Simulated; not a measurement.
# Sr2Ni4, a composed functional: a self-consistent calculation at fixed positions

Program: an electronic-structure code (development build), plane waves with its own PAW datasets. The cell is a known structure type with other elements put in, then strained and with its atoms displaced. It was generated, and needn't be a real material.

## Input

Lengths are in Å, energies in eV and positions fractional. Keys for the starting density, mixing and convergence are left out.

```yaml
crystal:
  lattice:
    - [-2.259463, 3.511795, 3.814638]
    - [4.429093, -0.029839, -0.024138]
    - [2.211918, 3.601814, -3.923651]
  atoms:
    - { symbol: Sr, position: [0.762687, 0.518075, 0.685602] }
    - { symbol: Sr, position: [0.175526, 0.295025, 0.382065] }
    - { symbol: Ni, position: [0.272015, 0.157522, 0.926142] }
    - { symbol: Ni, position: [0.689403, 0.222445, 0.299869] }
    - { symbol: Ni, position: [0.817971, 0.87275, 0.116642] }
    - { symbol: Ni, position: [0.428774, 0.884835, 0.668914] }
kpoints:
  mp_grid: { grid: [3, 3, 2], shift: [0, 0, 0] }
magnetization:
  spin_polarized: false
scf:
  occupations: { method: fermi_dirac }
hamiltonian:
  pseudopotentials: { kind: paw }
  xc:
    exchange: pbe
    correlation: pbe
    exx: { coeff: 0.183, omega: 0.317 }
basis:
  ecutwfc: 420
```

## Result

The hybrid ran on the mesh above. Its free energy and density were then corrected to a 4×5×4 mesh, by adding the change that a PBE run showed between the two meshes.

- Free energy: -30441.8070 eV per cell, -5073.6345 eV per atom (its zero depends on the PAW datasets)
- Valence electrons: 92
- k-points at the start of the run: 10
- Spin: not polarised

Electrons near each atom are the smooth valence density's integral over a sphere (radii in Å: Sr 1.40, Ni 1.38). The spheres may overlap, only waves up to 11 Å⁻¹ are summed, and the values aren't ionic charges.

| Atom | Electrons |
|---|---|
| Sr 1 | 8.17 |
| Sr 2 | 8.26 |
| Ni 3 | 17.30 |
| Ni 4 | 17.58 |
| Ni 5 | 17.43 |
| Ni 6 | 17.50 |

Long-wave Fourier components of the smooth valence density, as its integral over the cell times exp(-iG·r), in electrons:

| h k l | d, Å | Re | Im |
|---|---|---|---|
| 0 0 1 | 5.310 | 5.34 | -3.10 |
| 1 0 0 | 5.149 | -12.3 | 7.52 |
| 1 -1 -1 | 3.859 | 19.6 | -1.00 |
| 1 0 -1 | 3.856 | -16.9 | 10.4 |
| 0 1 0 | 3.822 | 25.2 | -11.7 |
| 1 -1 0 | 3.782 | 0.74 | -5.68 |
| 0 1 1 | 3.736 | -1.95 | 0.23 |
| 1 0 1 | 3.555 | 34.5 | -15.4 |
| 1 -1 -2 | 2.718 | 14.0 | -3.02 |
| 0 1 -1 | 2.709 | 21.6 | -0.86 |
| 2 -1 -1 | 2.691 | -20.2 | 4.96 |
| 0 0 2 | 2.655 | -10.5 | -4.76 |
| 1 1 0 | 2.649 | -15.0 | -3.19 |
| 1 -1 1 | 2.639 | 31.8 | -10.0 |

This state isn't known to be the ground state.
